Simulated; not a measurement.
# Mo2Li2, PBE with spin-orbit coupling: a self-consistent calculation at fixed positions

Program: an electronic-structure code (development build), plane waves with its own PAW datasets. The cell is a known structure type with other elements put in, at an estimated volume. It was generated, and needn't be a real material.

## Input

Lengths are in Å, energies in eV and positions fractional. Keys for the starting density, mixing and convergence are left out.

```yaml
crystal:
  lattice:
    - [1.38693209, 2.40224127, 0.0]
    - [4.16079626, -2.40224127, 0.0]
    - [0.0, 0.0, 4.26213143]
  atoms:
    - { symbol: Mo, position: [0.0, 0.3333, 0.5], spin: 2, spin_axis: [0.0, 0.0, 1.0] }
    - { symbol: Mo, position: [0.5, 0.8333, 0.5], spin: 2, spin_axis: [0.0, 0.0, 1.0] }
    - { symbol: Li, position: [0.0, 0.0, 0.0] }
    - { symbol: Li, position: [0.5, 0.5, 0.0] }
kpoints:
  mp_grid: { grid: [6, 4, 4], shift: [0.0, 0.0, 0.5] }
magnetization:
  noncollinear: true
  spin_orbit: true
scf:
  occupations: { method: fermi_dirac }
hamiltonian:
  pseudopotentials: { kind: paw_fr }
  xc: pbe
basis:
  ecutwfc: 420
```

## Result

- Free energy: -10321.1290 eV per cell, -2580.2823 eV per atom (its zero depends on the PAW datasets)
- Energy extrapolated to zero smearing: -10321.0617 eV per cell
- Valence electrons: 34
- k-points at the start of the run: 36
- Spin: spinor wavefunctions, with every site's spin moment under 0.01 μB

Electrons near each atom are the smooth valence density's integral over a sphere (radii in Å: Mo 1.40, Li 1.40). The spheres may overlap, only waves up to 11 Å⁻¹ are summed, and the values aren't ionic charges.

| Atom | Electrons |
|---|---|
| Mo 1 | 12.71 |
| Mo 2 | 12.71 |
| Li 3 | 3.23 |
| Li 4 | 3.23 |

Long-wave Fourier components of the smooth valence density, as its integral over the cell times exp(-iG·r), in electrons:

| h k l | d, Å | Re | Im |
|---|---|---|---|
| 0 0 1 | 4.262 | -15.9 | 0.00 |
| 1 1 0 | 2.402 | -2.47 | -10.0 |
| 1 -1 0 | 2.402 | -2.47 | 10.0 |
| 0 2 0 | 2.402 | -2.46 | 10.0 |
| 0 0 2 | 2.131 | 12.9 | 0.00 |
| 1 1 1 | 2.093 | 7.73 | 8.15 |
| 1 1 -1 | 2.093 | 7.73 | 8.15 |
| 1 -1 1 | 2.093 | 7.73 | -8.15 |
| 1 -1 -1 | 2.093 | 7.73 | -8.15 |
| 0 2 1 | 2.093 | 7.72 | -8.12 |
| 0 2 -1 | 2.093 | 7.72 | -8.12 |
| 1 1 2 | 1.594 | -0.07 | -4.60 |
| 1 1 -2 | 1.594 | -0.07 | -4.60 |
| 1 -1 2 | 1.594 | -0.07 | 4.60 |

This state isn't known to be the ground state.
